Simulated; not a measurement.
# SnMnCo2, r2SCAN: a self-consistent calculation at fixed positions

Program: an electronic-structure code (development build), plane waves with its own PAW datasets. The cell is strained, with displaced atoms. It was generated, and needn't be a real material.

## Input

Lengths are in Å, energies in eV and positions fractional. Keys for the starting density, mixing and convergence are left out.

```yaml
crystal:
  lattice:
    - [-0.127988, 3.096984, 3.097349]
    - [2.912276, 0.067662, 2.901699]
    - [2.963077, 2.952135, 0.016861]
  atoms:
    - { symbol: Sn, position: [0.496828, 0.4879, 0.526813] }
    - { symbol: Mn, position: [0.975743, 0.014856, 0.996955] }
    - { symbol: Co, position: [0.244847, 0.26176, 0.244318] }
    - { symbol: Co, position: [0.782408, 0.772253, 0.740248] }
kpoints:
  mp_grid: { grid: [5, 5, 5], shift: [0.0, 0.0, 0.0] }
magnetization:
  spin_polarized: false
scf:
  occupations: { method: fermi_dirac }
  lower_state_search: "off"
hamiltonian:
  pseudopotentials: { kind: paw }
  xc: r2scan
basis:
  ecutwfc: 500
```

## Result

- Free energy: -20202.9893 eV per cell, -5050.7473 eV per atom (its zero depends on the PAW datasets)
- Energy extrapolated to zero smearing: -20202.7978 eV per cell
- Valence electrons: 63
- k-points at the start of the run: 63
- Spin: not polarised

Electrons near each atom are the smooth valence density's integral over a sphere (radii in Å: Sn 1.40, Mn 1.40, Co 1.39). The spheres may overlap, only waves up to 11 Å⁻¹ are summed, and the values aren't ionic charges.

| Atom | Electrons |
|---|---|
| Sn 1 | 12.65 |
| Mn 2 | 14.63 |
| Co 3 | 16.89 |
| Co 4 | 16.94 |

Long-wave Fourier components of the smooth valence density, as the integral over the cell of the density times exp(-iG·r), in electrons:

| h k l | d, Å | Re | Im |
|---|---|---|---|
| 1 0 0 | 3.638 | 5.21 | 1.29 |
| 1 1 1 | 3.438 | -1.55 | 2.08 |
| 0 0 1 | 3.411 | 1.95 | 1.72 |
| 0 1 0 | 3.334 | 3.05 | -1.82 |
| 0 1 1 | 2.997 | -6.75 | -0.05 |
| 1 0 1 | 2.985 | -6.84 | 1.51 |
| 1 1 0 | 2.982 | -6.05 | 6.22 |
| 2 1 1 | 2.187 | 33.2 | -2.99 |
| 1 0 -1 | 2.178 | 33.9 | -0.57 |
| 1 -1 0 | 2.139 | 33.6 | 2.05 |
| 1 1 2 | 2.091 | 32.7 | -2.44 |
| 1 2 1 | 2.055 | 31.7 | -4.89 |
| 0 1 -1 | 2.039 | 31.9 | -2.58 |
| 2 1 0 | 1.869 | -2.57 | 2.24 |

This state isn't known to be the ground state. Spin polarisation was switched off, and a magnetic state may lie much lower.
